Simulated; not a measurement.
# Tl3S6Cr3, r2SCAN +U: a self-consistent calculation at fixed positions

Program: an electronic-structure code (development build), plane waves with its own PAW datasets. The cell is a slab in vacuum. It was generated, and needn't be a real material.

## Input

Lengths are in Å, energies in eV and positions fractional. Keys for the starting density, mixing and convergence are left out.

```yaml
crystal:
  lattice:
    - [3.509007, 0.0, 0.0]
    - [-1.732496, -7.299541, 0.0]
    - [0.0, 0.0, 25.14072184]
  atoms:
    - { symbol: Tl, position: [0.789875, 0.495316, 0.38517674] }
    - { symbol: Tl, position: [0.39643, 0.616749, 0.50611758] }
    - { symbol: Tl, position: [0.810243, 0.663605, 0.63229693] }
    - { symbol: S, position: [0.157374, 0.209472, 0.3671444] }
    - { symbol: S, position: [0.727926, 0.288242, 0.49018732] }
    - { symbol: S, position: [0.198023, 0.302081, 0.61522024] }
    - { symbol: Cr, position: [0.62194, 0.041864, 0.42883012] }
    - { symbol: Cr, position: [0.098164, 0.106298, 0.53808848] }
    - { symbol: Cr, position: [0.687271, 0.199499, 0.66190311] }
    - { symbol: S, position: [0.573178, 0.83129, 0.3380969] }
    - { symbol: S, position: [0.044512, 0.887904, 0.46469375] }
    - { symbol: S, position: [0.552108, 0.962352, 0.57845058] }
kpoints:
  mp_grid: { grid: [5, 3, 1], shift: [0.0, 0.0, 0.0] }
magnetization:
  spin_polarized: false
scf:
  occupations: { method: fermi_dirac }
  lower_state_search: "off"
hamiltonian:
  pseudopotentials: { kind: paw }
  xc: r2scan
  hubbard: { projectors: atomic, sites: [{ species: Cr, l: d, u_eff: 5.44 }] }
efield:
  axis: 3
  dipole_correction: true
  amplitude: -0.294
basis:
  ecutwfc: 500
```

## Result

- Free energy: -49942.1392 eV per cell, -4161.8449 eV per atom (its zero depends on the PAW datasets)
- Energy extrapolated to zero smearing: -49942.0663 eV per cell
- Valence electrons: 117
- k-points at the start of the run: 8
- Spin: not polarised

Electrons near each atom are the smooth valence density's integral over a sphere (radii in Å: Tl 1.40, S 1.32, Cr 1.40). The spheres may overlap, only waves up to 11 Å⁻¹ are summed, and the values aren't ionic charges.

| Atom | Electrons |
|---|---|
| Tl 1 | 11.21 |
| Tl 2 | 11.24 |
| Tl 3 | 11.18 |
| S 4 | 5.16 |
| S 5 | 5.41 |
| S 6 | 5.58 |
| Cr 7 | 13.33 |
| Cr 8 | 13.58 |
| Cr 9 | 13.19 |
| S 10 | 4.89 |
| S 11 | 5.54 |
| S 12 | 5.49 |

Eigenvalues of the Hubbard occupation matrices (for one spin):

- Cr 7 3d: 0.15 0.26 0.68 0.75 0.97
- Cr 8 3d: 0.14 0.42 0.48 0.91 0.96
- Cr 9 3d: 0.06 0.20 0.41 0.98 0.99

Long-wave Fourier components of the smooth valence density, as its integral over the cell times exp(-iG·r), in electrons:

| h k l | d, Å | Re | Im |
|---|---|---|---|
| 0 0 1 | 25.141 | -93.0 | 6.24 |
| 0 0 2 | 12.570 | 38.9 | -5.38 |
| 0 0 3 | 8.380 | 7.19 | -2.29 |
| 0 1 0 | 7.300 | 10.9 | -12.4 |
| 0 1 1 | 7.010 | -3.90 | 9.24 |
| 0 1 -1 | 7.010 | -16.6 | 8.05 |
| 0 1 2 | 6.312 | 3.96 | -1.34 |
| 0 1 -2 | 6.312 | 14.1 | 0.17 |
| 0 0 4 | 6.285 | -20.3 | 9.29 |
| 0 1 3 | 5.504 | -10.4 | -4.88 |
| 0 1 -3 | 5.504 | -6.10 | -5.39 |
| 0 0 5 | 5.028 | 5.14 | -8.09 |
| 0 1 4 | 4.763 | 12.8 | 5.56 |
| 0 1 -4 | 4.763 | 0.05 | 4.06 |

This state isn't known to be the ground state.
